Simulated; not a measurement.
# SnK2Cl6, r2SCAN: a self-consistent calculation at fixed positions

Program: an electronic-structure code (development build), plane waves with its own PAW datasets. The cell is strained, with displaced atoms. It was generated, and needn't be a real material.

## Input

Lengths are in Å, energies in eV and positions fractional. Keys for the starting density, mixing and convergence are left out.

```yaml
crystal:
  lattice:
    - [-0.031844, 5.126671, 5.160311]
    - [5.145595, -0.018522, 5.146989]
    - [5.123455, 5.091208, 0.003619]
  atoms:
    - { symbol: Sn, position: [0.032945, 0.995278, 0.985625] }
    - { symbol: K, position: [0.240912, 0.245001, 0.240308] }
    - { symbol: K, position: [0.754688, 0.763346, 0.76042] }
    - { symbol: Cl, position: [0.741191, 0.259972, 0.226948] }
    - { symbol: Cl, position: [0.247664, 0.784611, 0.236112] }
    - { symbol: Cl, position: [0.267608, 0.750942, 0.750871] }
    - { symbol: Cl, position: [0.755372, 0.229621, 0.743709] }
    - { symbol: Cl, position: [0.241704, 0.250724, 0.76973] }
    - { symbol: Cl, position: [0.743212, 0.725646, 0.273325] }
kpoints:
  mp_grid: { grid: [3, 3, 3], shift: [0.0, 0.5, 0.5] }
magnetization:
  spin_polarized: false
scf:
  occupations: { method: fermi_dirac }
  lower_state_search: "off"
hamiltonian:
  pseudopotentials: { kind: paw }
  xc: r2scan
basis:
  ecutwfc: 500
```

## Result

- Free energy: -15639.2894 eV per cell, -1737.6988 eV per atom (its zero depends on the PAW datasets)
- Energy extrapolated to zero smearing: -15639.2893 eV per cell
- Valence electrons: 74
- k-points at the start of the run: 14
- Spin: not polarised

Electrons near each atom are the smooth valence density's integral over a sphere (radii in Å: Sn 1.40, K 1.40, Cl 1.28). The spheres may overlap, only waves up to 11 Å⁻¹ are summed, and the values aren't ionic charges.

| Atom | Electrons |
|---|---|
| Sn 1 | 12.04 |
| K 2 | 7.77 |
| K 3 | 7.77 |
| Cl 4 | 6.17 |
| Cl 5 | 6.23 |
| Cl 6 | 6.19 |
| Cl 7 | 6.16 |
| Cl 8 | 6.23 |
| Cl 9 | 6.14 |

Long-wave Fourier components of the smooth valence density, as the integral over the cell of the density times exp(-iG·r), in electrons:

| h k l | d, Å | Re | Im |
|---|---|---|---|
| 1 0 0 | 5.966 | 11.4 | -2.12 |
| 0 1 0 | 5.946 | 13.2 | 0.14 |
| 1 1 1 | 5.917 | 8.46 | -0.86 |
| 0 0 1 | 5.912 | 13.5 | 1.04 |
| 1 1 0 | 5.152 | 7.99 | -4.44 |
| 0 1 1 | 5.150 | 8.11 | 0.86 |
| 1 0 1 | 5.118 | 8.06 | -2.56 |
| 1 -1 0 | 3.650 | 11.9 | -2.32 |
| 1 0 -1 | 3.646 | 11.7 | -3.94 |
| 1 2 1 | 3.639 | 11.3 | -1.58 |
| 2 1 1 | 3.637 | 11.1 | -3.17 |
| 0 1 -1 | 3.625 | 12.3 | -2.66 |
| 1 1 2 | 3.611 | 11.8 | -2.75 |
| 1 -1 -1 | 3.115 | 10.7 | -2.62 |

This state isn't known to be the ground state.
